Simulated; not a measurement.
# Ag12Te8Rb4, LDA: a self-consistent calculation at fixed positions

Program: an electronic-structure code (development build), plane waves with its own PAW datasets. The cell is strained, with displaced atoms. It was generated, and needn't be a real material.

## Input

Lengths are in Å, energies in eV and positions fractional. Keys for the starting density, mixing and convergence are left out.

```yaml
crystal:
  lattice:
    - [0.065566, 9.320754, 0.028485]
    - [8.9033, -2.267896, -0.093214]
    - [3.729682, -0.000548, -8.512884]
  atoms:
    - { symbol: Ag, position: [0.334585, 0.383292, 0.545809] }
    - { symbol: Ag, position: [0.86754, 0.388698, 0.547701] }
    - { symbol: Ag, position: [0.175982, 0.614098, 0.472056] }
    - { symbol: Ag, position: [0.646096, 0.594308, 0.468561] }
    - { symbol: Te, position: [0.26586, 0.01853, 0.777412] }
    - { symbol: Te, position: [0.740469, 0.033781, 0.768552] }
    - { symbol: Te, position: [0.241182, 0.972069, 0.232062] }
    - { symbol: Te, position: [0.72676, 0.940911, 0.225933] }
    - { symbol: Te, position: [0.113069, 0.404964, 0.295242] }
    - { symbol: Te, position: [0.595725, 0.399433, 0.322435] }
    - { symbol: Te, position: [0.405763, 0.604154, 0.71294] }
    - { symbol: Te, position: [0.908657, 0.606819, 0.697369] }
    - { symbol: Ag, position: [0.02839, 0.121364, 0.586296] }
    - { symbol: Ag, position: [0.539591, 0.122835, 0.583803] }
    - { symbol: Ag, position: [0.487168, 0.869326, 0.403772] }
    - { symbol: Ag, position: [0.992026, 0.866969, 0.428436] }
    - { symbol: Rb, position: [0.054507, 0.273751, 0.943877] }
    - { symbol: Rb, position: [0.580885, 0.295483, 0.937994] }
    - { symbol: Rb, position: [0.438423, 0.738521, 0.031935] }
    - { symbol: Rb, position: [0.924681, 0.741269, 0.03189] }
    - { symbol: Ag, position: [0.284952, 0.171119, 0.364335] }
    - { symbol: Ag, position: [0.803886, 0.194174, 0.380104] }
    - { symbol: Ag, position: [0.194064, 0.820818, 0.635356] }
    - { symbol: Ag, position: [0.701507, 0.825219, 0.616483] }
kpoints:
  mp_grid: { grid: [2, 3, 2], shift: [0.5, 0.5, 0.0] }
magnetization:
  spin_polarized: false
scf:
  occupations: { method: fermi_dirac }
  lower_state_search: "off"
hamiltonian:
  pseudopotentials: { kind: paw }
  xc: lda
basis:
  ecutwfc: 420
```

## Result

- Free energy: -156804.7030 eV per cell, -6533.5293 eV per atom (its zero depends on the PAW datasets)
- Energy extrapolated to zero smearing: -156804.6992 eV per cell
- Valence electrons: 392
- k-points at the start of the run: 6
- Spin: not polarised

Electrons near each atom are the smooth valence density's integral over a sphere (radii in Å: Ag 1.40, Te 1.40, Rb 1.40). The spheres may overlap, only waves up to 11 Å⁻¹ are summed, and the values aren't ionic charges.

| Atom | Electrons |
|---|---|
| Ag 1 | 17.96 |
| Ag 2 | 17.98 |
| Ag 3 | 17.98 |
| Ag 4 | 18.04 |
| Te 5 | 14.15 |
| Te 6 | 14.17 |
| Te 7 | 14.19 |
| Te 8 | 14.13 |
| Te 9 | 14.07 |
| Te 10 | 14.16 |
| Te 11 | 14.09 |
| Te 12 | 14.16 |
| Ag 13 | 17.99 |
| Ag 14 | 18.14 |
| Ag 15 | 18.09 |
| Ag 16 | 18.11 |
| Rb 17 | 7.43 |
| Rb 18 | 7.43 |
| Rb 19 | 7.45 |
| Rb 20 | 7.43 |
| Ag 21 | 18.09 |
| Ag 22 | 17.99 |
| Ag 23 | 18.13 |
| Ag 24 | 18.03 |

Long-wave Fourier components of the smooth valence density, as its integral over the cell times exp(-iG·r), in electrons:

| h k l | d, Å | Re | Im |
|---|---|---|---|
| 1 0 0 | 8.996 | -1.04 | -3.42 |
| 0 0 1 | 8.476 | -162 | 7.12 |
| 0 1 0 | 8.135 | 30.8 | 3.96 |
| 0 1 1 | 7.640 | -12.9 | 1.33 |
| 1 -1 0 | 7.016 | -2.04 | 3.62 |
| 1 0 1 | 6.529 | -5.41 | 3.73 |
| 1 -1 -1 | 6.305 | -1.17 | 5.04 |
| 1 0 -1 | 5.863 | 0.19 | -2.77 |
| 1 1 1 | 5.437 | -10.4 | 4.92 |
| 1 1 0 | 5.375 | 0.22 | -3.62 |
| 0 1 -1 | 4.943 | 26.7 | 3.22 |
| 1 -1 1 | 4.805 | 1.24 | -6.88 |
| 0 1 2 | 4.613 | -7.80 | -2.84 |
| 2 0 0 | 4.498 | -31.0 | -14.7 |

This state isn't known to be the ground state.
